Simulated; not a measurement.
# Mo2O8Cl2Fe2, r2SCAN: a self-consistent calculation at fixed positions

Program: an electronic-structure code (development build), plane waves with its own PAW datasets. The cell is strained, with displaced atoms. It was generated, and needn't be a real material.

## Input

Lengths are in Å, energies in eV and positions fractional. Keys for the starting density, mixing and convergence are left out.

```yaml
crystal:
  lattice:
    - [6.628881, 0.046872, 0.03072]
    - [0.046872, 6.688415, -0.064859]
    - [0.023385, -0.049372, 5.021554]
  atoms:
    - { symbol: Mo, position: [0.736773, 0.259414, 0.002986] }
    - { symbol: Mo, position: [0.244321, 0.743183, 0.984799] }
    - { symbol: O, position: [0.252888, 0.958357, 0.171425] }
    - { symbol: O, position: [0.52565, 0.251683, 0.210116] }
    - { symbol: O, position: [0.242892, 0.522067, 0.215633] }
    - { symbol: O, position: [0.975748, 0.230206, 0.205596] }
    - { symbol: O, position: [0.733072, 0.033089, 0.7904] }
    - { symbol: O, position: [0.029255, 0.765633, 0.794195] }
    - { symbol: O, position: [0.754197, 0.448505, 0.777703] }
    - { symbol: O, position: [0.466529, 0.767694, 0.788073] }
    - { symbol: Cl, position: [0.240299, 0.247774, 0.709892] }
    - { symbol: Cl, position: [0.759812, 0.726389, 0.290068] }
    - { symbol: Fe, position: [0.262288, 0.245959, 0.295515] }
    - { symbol: Fe, position: [0.759461, 0.75187, 0.719788] }
kpoints:
  mp_grid: { grid: [3, 3, 4], shift: [0.5, 0.0, 0.5] }
magnetization:
  spin_polarized: false
scf:
  occupations: { method: fermi_dirac }
  lower_state_search: "off"
hamiltonian:
  pseudopotentials: { kind: paw }
  xc: r2scan
basis:
  ecutwfc: 500
```

## Result

- Free energy: -25621.3048 eV per cell, -1830.0932 eV per atom (its zero depends on the PAW datasets)
- Energy extrapolated to zero smearing: -25621.1124 eV per cell
- Valence electrons: 122
- k-points at the start of the run: 18
- Spin: not polarised

Electrons near each atom are the smooth valence density's integral over a sphere (radii in Å: Mo 1.40, O 0.95, Cl 1.28, Fe 1.40). The spheres may overlap, only waves up to 11 Å⁻¹ are summed, and the values aren't ionic charges.

| Atom | Electrons |
|---|---|
| Mo 1 | 14.08 |
| Mo 2 | 14.31 |
| O 3 | 5.81 |
| O 4 | 5.85 |
| O 5 | 5.67 |
| O 6 | 5.64 |
| O 7 | 5.70 |
| O 8 | 5.84 |
| O 9 | 5.79 |
| O 10 | 5.75 |
| Cl 11 | 6.27 |
| Cl 12 | 6.24 |
| Fe 13 | 16.45 |
| Fe 14 | 16.19 |

Long-wave Fourier components of the smooth valence density, as its integral over the cell times exp(-iG·r), in electrons:

| h k l | d, Å | Re | Im |
|---|---|---|---|
| 0 1 0 | 6.687 | 0.42 | -0.78 |
| 1 0 0 | 6.628 | -0.30 | -0.48 |
| 0 0 1 | 5.021 | 23.5 | 1.63 |
| 1 1 0 | 4.741 | -8.43 | 2.14 |
| 1 -1 0 | 4.674 | 7.60 | -4.13 |
| 0 1 -1 | 4.053 | 33.2 | -0.42 |
| 1 0 1 | 4.021 | -30.7 | 0.90 |
| 1 0 -1 | 3.984 | 30.2 | -1.42 |
| 0 1 1 | 3.978 | -30.6 | 3.11 |
| 1 1 -1 | 3.459 | 26.2 | -0.56 |
| 1 -1 1 | 3.457 | -27.6 | -3.75 |
| 1 1 1 | 3.435 | 27.1 | 0.40 |
| 1 -1 -1 | 3.387 | -25.5 | 0.93 |
| 0 2 0 | 3.344 | -49.5 | 1.61 |

This state isn't known to be the ground state.
